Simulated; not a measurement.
# FeO3Ba, PBE: a self-consistent calculation at fixed positions

Program: an electronic-structure code (development build), plane waves with its own PAW datasets. The cell is strained, with displaced atoms. It was generated, and needn't be a real material.

## Input

Lengths are in Å, energies in eV and positions fractional. Keys for the starting density, mixing and convergence are left out.

```yaml
crystal:
  lattice:
    - [4.017171, 0.096411, -0.03006]
    - [0.096411, 4.115317, 0.118603]
    - [-0.03006, 0.118603, 3.971544]
  atoms:
    - { symbol: Fe, position: [0.496114, 0.506071, 0.496503] }
    - { symbol: O, position: [0.486502, 0.491636, 0.998137] }
    - { symbol: O, position: [0.013025, 0.490509, 0.493034] }
    - { symbol: O, position: [0.508474, 0.000462, 0.495956] }
    - { symbol: Ba, position: [0.990092, 0.020488, 0.002205] }
kpoints:
  mp_grid: { grid: [5, 5, 5], shift: [0.0, 0.5, 0.5] }
magnetization:
  spin_polarized: false
scf:
  occupations: { method: fermi_dirac }
  lower_state_search: "off"
hamiltonian:
  pseudopotentials: { kind: paw }
  xc: pbe
basis:
  ecutwfc: 420
```

## Result

- Free energy: -12133.1529 eV per cell, -2426.6306 eV per atom (its zero depends on the PAW datasets)
- Energy extrapolated to zero smearing: -12133.0214 eV per cell
- Valence electrons: 44
- k-points at the start of the run: 63
- Spin: not polarised

Electrons near each atom are the smooth valence density's integral over a sphere (radii in Å: Fe 1.40, O 0.95, Ba 1.40). The spheres may overlap, only waves up to 11 Å⁻¹ are summed, and the values aren't ionic charges.

| Atom | Electrons |
|---|---|
| Fe 1 | 16.00 |
| O 2 | 5.58 |
| O 3 | 5.58 |
| O 4 | 5.56 |
| Ba 5 | 7.42 |

Long-wave Fourier components of the smooth valence density, as the integral over the cell of the density times exp(-iG·r), in electrons:

| h k l | d, Å | Re | Im |
|---|---|---|---|
| 0 1 0 | 4.106 | -12.7 | -0.80 |
| 1 0 0 | 4.013 | -12.7 | -0.57 |
| 0 0 1 | 3.966 | -12.7 | -0.65 |
| 1 1 0 | 2.942 | 9.95 | 0.58 |
| 0 1 1 | 2.941 | 9.95 | -0.59 |
| 1 0 -1 | 2.845 | 9.71 | 0.15 |
| 1 -1 0 | 2.804 | 9.49 | 2.22 |
| 1 0 1 | 2.797 | 9.52 | 0.28 |
| 0 1 -1 | 2.772 | 9.38 | -0.97 |
| 1 1 1 | 2.397 | 3.38 | 0.28 |
| 1 -1 -1 | 2.348 | 3.10 | -0.90 |
| 1 1 -1 | 2.330 | 3.08 | 0.16 |
| 1 -1 1 | 2.235 | 2.67 | -0.80 |
| 0 2 0 | 2.053 | 18.8 | -0.25 |

This state isn't known to be the ground state. Spin polarisation was switched off, and a magnetic state may lie much lower.
